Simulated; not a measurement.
# NbF3K, r2SCAN: a self-consistent calculation at fixed positions

Program: an electronic-structure code (development build), plane waves with its own PAW datasets. The cell is a known structure type with other elements put in, at an estimated volume. It was generated, and needn't be a real material.

## Input

Lengths are in Å, energies in eV and positions fractional. Keys for the starting density, mixing and convergence are left out.

```yaml
crystal:
  lattice:
    - [4.13090127, 0.0, 0.0]
    - [0.0, 4.13090127, 0.0]
    - [0.0, 0.0, 4.13090127]
  atoms:
    - { symbol: Nb, position: [0.5, 0.5, 0.5] }
    - { symbol: F, position: [0.5, 0.5, 0.0] }
    - { symbol: F, position: [0.0, 0.5, 0.5] }
    - { symbol: F, position: [0.5, 0.0, 0.5] }
    - { symbol: K, position: [0.0, 0.0, 0.0] }
kpoints:
  mp_grid: { grid: [4, 4, 4], shift: [0.5, 0.5, 0.5] }
magnetization:
  spin_polarized: false
scf:
  occupations: { method: fermi_dirac, width: 0.1056 }
  lower_state_search: "off"
hamiltonian:
  pseudopotentials: { kind: paw }
  xc: r2scan
basis:
  ecutwfc: 500
```

## Result

- Free energy: -8537.8128 eV per cell, -1707.5626 eV per atom (its zero depends on the PAW datasets)
- Energy extrapolated to zero smearing: -8537.6967 eV per cell
- Valence electrons: 43
- k-points at the start of the run: 4
- Spin: not polarised

Electrons near each atom are the smooth valence density's integral over a sphere (radii in Å: Nb 1.40, F 0.96, K 1.40). The spheres may overlap, only waves up to 11 Å⁻¹ are summed, and the values aren't ionic charges.

| Atom | Electrons |
|---|---|
| Nb 1 | 11.88 |
| F 2 | 6.81 |
| F 3 | 6.81 |
| F 4 | 6.81 |
| K 5 | 7.86 |

Long-wave Fourier components of the smooth valence density, as its integral over the cell times exp(-iG·r), in electrons:

| h k l | d, Å | Re | Im |
|---|---|---|---|
| 0 0 1 | 4.131 | -8.88 | 0.00 |
| 0 1 0 | 4.131 | -8.88 | 0.00 |
| 1 0 0 | 4.131 | -8.88 | 0.00 |
| 0 1 1 | 2.921 | 6.21 | 0.00 |
| 0 1 -1 | 2.921 | 6.21 | 0.00 |
| 1 0 1 | 2.921 | 6.21 | 0.00 |
| 1 0 -1 | 2.921 | 6.21 | 0.00 |
| 1 1 0 | 2.921 | 6.21 | 0.00 |
| 1 -1 0 | 2.921 | 6.21 | 0.00 |
| 1 1 1 | 2.385 | 12.9 | 0.00 |
| 1 1 -1 | 2.385 | 12.9 | 0.00 |
| 1 -1 1 | 2.385 | 12.9 | 0.00 |
| 1 -1 -1 | 2.385 | 12.9 | 0.00 |
| 0 0 2 | 2.066 | 19.5 | 0.00 |

This state isn't known to be the ground state.
